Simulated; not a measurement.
# Ni2N2Br2, LDA +U: a self-consistent calculation at fixed positions

Program: an electronic-structure code (development build), plane waves with its own PAW datasets. The cell is a known structure type with other elements put in, at an estimated volume. It was generated, and needn't be a real material.

## Input

Lengths are in Å, energies in eV and positions fractional. Keys for the starting density, mixing and convergence are left out.

```yaml
crystal:
  lattice:
    - [3.805697, 0.0, 0.0]
    - [0.0, 3.245552, 0.0]
    - [0.0, 0.0, 8.07463]
  atoms:
    - { symbol: Ni, position: [0.0, 0.5, 0.08] }
    - { symbol: Ni, position: [0.5, 0.0, 0.92] }
    - { symbol: "N", position: [0.0, 0.0, 0.95] }
    - { symbol: "N", position: [0.5, 0.5, 0.05] }
    - { symbol: Br, position: [0.0, 0.0, 0.33] }
    - { symbol: Br, position: [0.5, 0.5, 0.67] }
kpoints:
  mp_grid: { grid: [5, 6, 3], shift: [0.0, 0.5, 0.5] }
magnetization:
  spin_polarized: true
  magnetic_field: -26.62
scf:
  occupations: { method: gaussian, width: 0.0101 }
hamiltonian:
  pseudopotentials: { kind: paw }
  xc: lda
  hubbard:
    projectors: all-electron-ortho-atomic
    sites: [{ species: Ni, l: d, u_eff: 2.82 }]
basis:
  ecutwfc: 420
```

## Result

- Free energy: -17676.7198 eV per cell, -2946.1200 eV per atom (its zero depends on the PAW datasets)
- Energy extrapolated to zero smearing: -17676.7197 eV per cell
- Valence electrons: 60
- k-points at the start of the run: 18
- Spin: collinear
- Total spin moment of the cell: about -0.1 μB

Electrons near each atom are the smooth valence density's integral over a sphere (radii in Å: Ni 1.38, N 1.02, Br 1.40). The spheres may overlap, only waves up to 11 Å⁻¹ are summed, and the values aren't ionic charges. The spin moments are the program's own, from other spheres that don't overlap.

| Atom | Electrons | Spin moment, μB |
|---|---|---|
| Ni 1 | 18.40 | -0.01 |
| Ni 2 | 18.40 | -0.01 |
| N 3 | 4.73 | 0.00 |
| N 4 | 4.73 | 0.00 |
| Br 5 | 5.92 | 0.00 |
| Br 6 | 5.92 | 0.00 |

Long-wave Fourier components of the smooth valence density, as its integral over the cell times exp(-iG·r), in electrons:

| h k l | d, Å | Re | Im |
|---|---|---|---|
| 0 0 1 | 8.075 | 33.0 | 0.00 |
| 0 0 2 | 4.037 | 18.0 | 0.00 |
| 1 0 1 | 3.442 | 0.00 | -17.5 |
| 1 0 -1 | 3.442 | 0.00 | 17.5 |
| 0 1 1 | 3.011 | 0.00 | 10.1 |
| 0 1 -1 | 3.011 | 0.00 | -10.1 |
| 1 0 2 | 2.769 | 0.00 | -14.3 |
| 1 0 -2 | 2.769 | 0.00 | 14.3 |
| 0 0 3 | 2.692 | 9.78 | 0.00 |
| 0 1 2 | 2.530 | 0.00 | 27.4 |
| 0 1 -2 | 2.530 | 0.00 | -27.4 |
| 1 1 0 | 2.470 | -15.4 | 0.00 |
| 1 -1 0 | 2.470 | -15.4 | 0.00 |
| 1 1 1 | 2.361 | -17.3 | 0.00 |

This state isn't known to be the ground state.
